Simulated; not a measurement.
# Se4In2Zn, a composed functional: a self-consistent calculation at fixed positions

Program: an electronic-structure code (development build), plane waves with its own PAW datasets. The cell is strained, with displaced atoms. It was generated, and needn't be a real material.

## Input

Lengths are in Å, energies in eV and positions fractional. Keys for the starting density, mixing and convergence are left out.

```yaml
crystal:
  lattice:
    - [0.018334, 5.761243, 0.022988]
    - [5.663006, 0.018334, 0.079643]
    - [2.761041, 2.866805, -5.494989]
  atoms:
    - { symbol: Se, position: [0.355134, 0.400837, 0.776025] }
    - { symbol: Se, position: [0.615412, 0.093278, 0.244845] }
    - { symbol: Se, position: [0.891851, 0.870829, 0.73249] }
    - { symbol: Se, position: [0.167226, 0.633337, 0.234177] }
    - { symbol: In, position: [0.733294, 0.254524, 0.500232] }
    - { symbol: Zn, position: [0.945253, 0.976866, 0.061445] }
    - { symbol: In, position: [0.509189, 0.496998, 0.985626] }
kpoints:
  mp_grid: { grid: [2, 2, 2], shift: [0, 0, 0] }
magnetization:
  spin_polarized: false
scf:
  occupations: { method: fermi_dirac, width: 0.0212 }
hamiltonian:
  pseudopotentials: { kind: paw }
  xc: { preset: r2scan0, exx: 0.258 }
basis:
  ecutwfc: 500
```

## Result

The hybrid ran on the mesh above. Its free energy and density were then corrected to a 4×4×3 mesh, by adding the change that an r2SCAN run showed between the two meshes.

- Free energy: -36460.1506 eV per cell, -5208.5929 eV per atom (its zero depends on the PAW datasets)
- Valence electrons: 102
- k-points at the start of the run: 8
- Spin: not polarised

Electrons near each atom are the smooth valence density's integral over a sphere (radii in Å: Se 1.40, In 1.40, Zn 1.40). The spheres may overlap, only waves up to 11 Å⁻¹ are summed, and the values aren't ionic charges.

| Atom | Electrons |
|---|---|
| Se 1 | 15.34 |
| Se 2 | 15.40 |
| Se 3 | 15.12 |
| Se 4 | 15.20 |
| In 5 | 11.46 |
| Zn 6 | 11.49 |
| In 7 | 11.95 |

Long-wave Fourier components of the smooth valence density, as the integral over the cell of the density times exp(-iG·r), in electrons:

| h k l | d, Å | Re | Im |
|---|---|---|---|
| 0 0 1 | 5.545 | 12.3 | -3.10 |
| 1 0 0 | 5.129 | -2.89 | 9.21 |
| 0 1 0 | 5.101 | 0.13 | -4.35 |
| 1 0 1 | 5.096 | -1.87 | -8.82 |
| 0 1 1 | 4.985 | -2.76 | 1.05 |
| 1 1 1 | 4.051 | 8.87 | 3.87 |
| 1 -1 0 | 4.025 | 9.11 | 6.41 |
| 1 1 0 | 3.312 | 26.1 | 50.0 |
| 1 -1 1 | 3.280 | 26.1 | 45.6 |
| 1 -1 -1 | 3.235 | 19.9 | -39.2 |
| 1 1 2 | 3.231 | 24.1 | -45.0 |
| 0 1 -1 | 3.136 | -3.34 | 14.5 |
| 1 0 -1 | 3.122 | -1.75 | -8.30 |
| 1 0 2 | 3.100 | 3.19 | 1.99 |

This state isn't known to be the ground state.
